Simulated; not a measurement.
# MgTlC6, revPBE: a self-consistent calculation at fixed positions

Program: an electronic-structure code (development build), plane waves with its own PAW datasets. The cell is a known structure type with other elements put in, then strained and with its atoms displaced. It was generated, and needn't be a real material.

## Input

Lengths are in Å, energies in eV and positions fractional. Keys for the starting density, mixing and convergence are left out.

```yaml
crystal:
  lattice:
    - [2.434742, 4.153247, -0.018268]
    - [-2.414703, 4.141678, -0.030087]
    - [-2.410908, 1.351955, 4.35363]
  atoms:
    - { symbol: Mg, position: [0.990984, 0.006122, 0.997496] }
    - { symbol: Tl, position: [0.523493, 0.980489, 0.521441] }
    - { symbol: C, position: [0.222324, 0.893601, 0.728227] }
    - { symbol: C, position: [0.954152, 0.457273, 0.75049] }
    - { symbol: C, position: [0.630226, 0.121743, 0.755856] }
    - { symbol: C, position: [0.776944, 0.108901, 0.256085] }
    - { symbol: C, position: [0.098818, 0.560722, 0.237684] }
    - { symbol: C, position: [0.373513, 0.840875, 0.225376] }
kpoints:
  mp_grid: { grid: [5, 5, 4], shift: [0.5, 0.5, 0.0] }
magnetization:
  spin_polarized: false
scf:
  occupations: { method: fermi_dirac, width: 0.0785 }
  lower_state_search: "off"
hamiltonian:
  pseudopotentials: { kind: paw }
  xc: revpbe
basis:
  ecutwfc: 420
```

## Result

- Free energy: -14852.3016 eV per cell, -1856.5377 eV per atom (its zero depends on the PAW datasets)
- Energy extrapolated to zero smearing: -14852.2547 eV per cell
- Valence electrons: 47
- k-points at the start of the run: 51
- Spin: not polarised

Electrons near each atom are the smooth valence density's integral over a sphere (radii in Å: Mg 1.40, Tl 1.40, C 1.06). The spheres may overlap, only waves up to 11 Å⁻¹ are summed, and the values aren't ionic charges.

| Atom | Electrons |
|---|---|
| Mg 1 | 12.33 |
| Tl 2 | 12.79 |
| C 3 | 3.54 |
| C 4 | 3.43 |
| C 5 | 3.72 |
| C 6 | 3.56 |
| C 7 | 3.44 |
| C 8 | 3.41 |

Long-wave Fourier components of the smooth valence density, as its integral over the cell times exp(-iG·r), in electrons:

| h k l | d, Å | Re | Im |
|---|---|---|---|
| 0 0 1 | 4.367 | -0.42 | 1.41 |
| 1 0 0 | 3.994 | 1.63 | 0.95 |
| 0 1 1 | 3.969 | 1.80 | 0.55 |
| 1 1 0 | 3.967 | 0.51 | 1.34 |
| 0 1 0 | 3.538 | 18.1 | 1.27 |
| 1 0 -1 | 3.535 | 16.3 | -0.26 |
| 1 1 1 | 3.486 | 16.9 | -2.28 |
| 1 1 -1 | 2.585 | 10.8 | 1.66 |
| 1 0 1 | 2.580 | 11.4 | -0.93 |
| 0 1 2 | 2.565 | 11.6 | -1.39 |
| 1 -1 -1 | 2.425 | 7.76 | 0.13 |
| 2 1 0 | 2.407 | 6.16 | -0.29 |
| 1 2 1 | 2.397 | 7.25 | 0.09 |
| 0 1 -1 | 2.230 | 0.26 | -1.62 |

This state isn't known to be the ground state.
